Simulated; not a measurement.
# DyPt3, r2SCAN0: a self-consistent calculation at fixed positions

Program: an electronic-structure code (development build), plane waves with its own PAW datasets. The cell is a known structure type with other elements put in, at an estimated volume. It was generated, and needn't be a real material.

## Input

Lengths are in Å, energies in eV and positions fractional. Keys for the starting density, mixing and convergence are left out.

```yaml
crystal:
  lattice:
    - [4.123382, 0.0, 0.0]
    - [0.0, 4.123382, 0.0]
    - [0.0, 0.0, 4.123382]
  atoms:
    - { symbol: Dy, position: [0.0, 0.0, 0.0], spin: 5.0 }
    - { symbol: Pt, position: [0.0, 0.5, 0.5] }
    - { symbol: Pt, position: [0.5, 0.0, 0.5] }
    - { symbol: Pt, position: [0.5, 0.5, 0.0] }
kpoints:
  mp_grid: { grid: [3, 3, 3], shift: [0, 0, 0] }
magnetization:
  spin_polarized: true
scf:
  occupations: { method: fermi_dirac }
hamiltonian:
  pseudopotentials: { kind: paw }
  xc: r2scan0
basis:
  ecutwfc: 500
```

## Result

The hybrid ran on the mesh above. Its free energy and density were then corrected to a 5×5×5 mesh, by adding the change that an r2SCAN run showed between the two meshes.

- Free energy: -48219.1477 eV per cell, -12054.7869 eV per atom (its zero depends on the PAW datasets)
- Valence electrons: 74
- Spin: collinear
- Total spin moment of the cell: about 4.6 μB

Electrons near each atom are the smooth valence density's integral over a sphere (radii in Å: Dy 1.40, Pt 1.40). The spheres may overlap, only waves up to 11 Å⁻¹ are summed, and the values aren't ionic charges. The spin moments are the program's own, from other spheres that don't overlap.

| Atom | Electrons | Spin moment, μB |
|---|---|---|
| Dy 1 | 17.85 | 5.04 |
| Pt 2 | 17.07 | -0.16 |
| Pt 3 | 17.07 | -0.16 |
| Pt 4 | 17.06 | -0.16 |

Long-wave Fourier components of the smooth valence density, as its integral over the cell times exp(-iG·r), in electrons:

| h k l | d, Å | Re | Im |
|---|---|---|---|
| 0 0 1 | 4.123 | 1.39 | 0.00 |
| 0 1 0 | 4.123 | 1.38 | 0.00 |
| 1 0 0 | 4.123 | 1.38 | 0.00 |
| 0 1 1 | 2.916 | 1.59 | 0.00 |
| 0 1 -1 | 2.916 | 1.59 | 0.00 |
| 1 0 1 | 2.916 | 1.58 | 0.00 |
| 1 0 -1 | 2.916 | 1.58 | 0.00 |
| 1 1 0 | 2.916 | 1.58 | 0.00 |
| 1 -1 0 | 2.916 | 1.58 | 0.00 |
| 1 1 1 | 2.381 | 35.4 | 0.00 |
| 1 1 -1 | 2.381 | 35.4 | 0.00 |
| 1 -1 1 | 2.381 | 35.4 | 0.00 |
| 1 -1 -1 | 2.381 | 35.4 | 0.00 |
| 0 0 2 | 2.062 | 29.1 | 0.00 |

This state isn't known to be the ground state. A hybrid can settle in a wrong state on a partly filled d or f shell, so these values are doubtful.
